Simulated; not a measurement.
# CeAgTa2, r2SCAN: a self-consistent calculation at fixed positions

Program: an electronic-structure code (development build), plane waves with its own PAW datasets. The cell is a known structure type with other elements put in, then strained and with its atoms displaced. It was generated, and needn't be a real material.

## Input

Lengths are in Å, energies in eV and positions fractional. Keys for the starting density, mixing and convergence are left out.

```yaml
crystal:
  lattice:
    - [-0.036369, 3.687173, 3.638898]
    - [3.724301, -0.024911, 3.62744]
    - [3.719061, 3.670475, -0.019671]
  atoms:
    - { symbol: Ce, position: [0.493822, 0.487833, 0.515256] }
    - { symbol: Ag, position: [0.003161, 0.002292, 0.016334] }
    - { symbol: Ta, position: [0.270451, 0.243861, 0.250697] }
    - { symbol: Ta, position: [0.727183, 0.704471, 0.769604] }
kpoints:
  mp_grid: { grid: [4, 4, 4], shift: [0.0, 0.0, 0.0] }
magnetization:
  spin_polarized: false
scf:
  occupations: { method: cold, width: 0.0747 }
  lower_state_search: standard
hamiltonian:
  pseudopotentials: { kind: paw }
  xc: r2scan
basis:
  ecutwfc: 500
```

## Result

- Free energy: -34077.7812 eV per cell, -8519.4453 eV per atom (its zero depends on the PAW datasets)
- Energy extrapolated to zero smearing: -34077.7828 eV per cell
- Valence electrons: 57
- k-points at the start of the run: 36
- Spin: not polarised

Electrons near each atom are the smooth valence density's integral over a sphere (radii in Å: Ce 1.40, Ag 1.40, Ta 1.40). The spheres may overlap, only waves up to 11 Å⁻¹ are summed, and the values aren't ionic charges.

| Atom | Electrons |
|---|---|
| Ce 1 | 9.45 |
| Ag 2 | 18.00 |
| Ta 3 | 10.79 |
| Ta 4 | 10.81 |

Long-wave Fourier components of the smooth valence density, as its integral over the cell times exp(-iG·r), in electrons:

| h k l | d, Å | Re | Im |
|---|---|---|---|
| 1 0 0 | 4.286 | 5.69 | -0.60 |
| 0 1 0 | 4.269 | 5.98 | -1.12 |
| 0 0 1 | 4.261 | 9.24 | -0.95 |
| 1 1 1 | 4.231 | 11.7 | -1.83 |
| 0 1 1 | 3.740 | 4.55 | -3.42 |
| 1 0 1 | 3.691 | 4.49 | -1.22 |
| 1 1 0 | 3.643 | 5.24 | -2.39 |
| 1 -1 0 | 2.642 | 25.7 | -1.88 |
| 1 0 -1 | 2.620 | 25.2 | 2.14 |
| 1 1 2 | 2.612 | 24.8 | -2.48 |
| 1 2 1 | 2.599 | 24.0 | 1.29 |
| 0 1 -1 | 2.596 | 24.6 | 3.91 |
| 2 1 1 | 2.590 | 24.2 | -0.44 |
| 1 -1 -1 | 2.259 | 7.96 | 0.74 |

This state isn't known to be the ground state.
